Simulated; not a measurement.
# SmNi2Sn2, LDA: a self-consistent calculation at fixed positions

Program: an electronic-structure code (development build), plane waves with its own PAW datasets. The cell is strained, with displaced atoms. It was generated, and needn't be a real material.

## Input

Lengths are in Å, energies in eV and positions fractional. Keys for the starting density, mixing and convergence are left out.

```yaml
crystal:
  lattice:
    - [0.037052, 4.28545, -0.007339]
    - [4.57542, 0.037052, 0.000191]
    - [2.306016, 2.169683, -5.254415]
  atoms:
    - { symbol: Sm, position: [0.979433, 0.992071, 0.024081] }
    - { symbol: Ni, position: [0.751986, 0.264589, 0.500565] }
    - { symbol: Ni, position: [0.232412, 0.78031, 0.483136] }
    - { symbol: Sn, position: [0.384284, 0.376826, 0.241128] }
    - { symbol: Sn, position: [0.604743, 0.621459, 0.770415] }
kpoints:
  mp_grid: { grid: [5, 4, 4], shift: [0.5, 0.5, 0.5] }
magnetization:
  spin_polarized: false
scf:
  occupations: { method: fermi_dirac }
  lower_state_search: "off"
hamiltonian:
  pseudopotentials: { kind: paw }
  xc: lda
basis:
  ecutwfc: 420
```

## Result

- Free energy: -31351.4253 eV per cell, -6270.2851 eV per atom (its zero depends on the PAW datasets)
- Energy extrapolated to zero smearing: -31350.9632 eV per cell
- Valence electrons: 80
- k-points at the start of the run: 40
- Spin: not polarised

Electrons near each atom are the smooth valence density's integral over a sphere (radii in Å: Sm 1.40, Ni 1.38, Sn 1.40). The spheres may overlap, only waves up to 11 Å⁻¹ are summed, and the values aren't ionic charges.

| Atom | Electrons |
|---|---|
| Sm 1 | 13.63 |
| Ni 2 | 17.54 |
| Ni 3 | 17.55 |
| Sn 4 | 12.63 |
| Sn 5 | 12.55 |

Long-wave Fourier components of the smooth valence density, as its integral over the cell times exp(-iG·r), in electrons:

| h k l | d, Å | Re | Im |
|---|---|---|---|
| 0 0 1 | 5.251 | -18.0 | -3.67 |
| 0 1 0 | 4.194 | -2.12 | 0.27 |
| 0 1 1 | 4.194 | -4.32 | -0.67 |
| 1 0 1 | 3.972 | -6.83 | -0.57 |
| 1 0 0 | 3.963 | -2.77 | 0.96 |
| 1 1 1 | 3.154 | -1.79 | 1.46 |
| 1 -1 0 | 3.102 | -1.46 | -4.03 |
| 0 1 -1 | 2.780 | 14.7 | 2.53 |
| 0 1 2 | 2.780 | 15.0 | -2.53 |
| 1 0 2 | 2.715 | 21.5 | -1.04 |
| 1 0 -1 | 2.707 | 15.6 | 2.74 |
| 1 1 2 | 2.707 | 34.4 | -0.72 |
| 1 1 0 | 2.701 | 34.9 | -0.94 |
| 1 -1 1 | 2.673 | 32.4 | 5.51 |

This state isn't known to be the ground state.
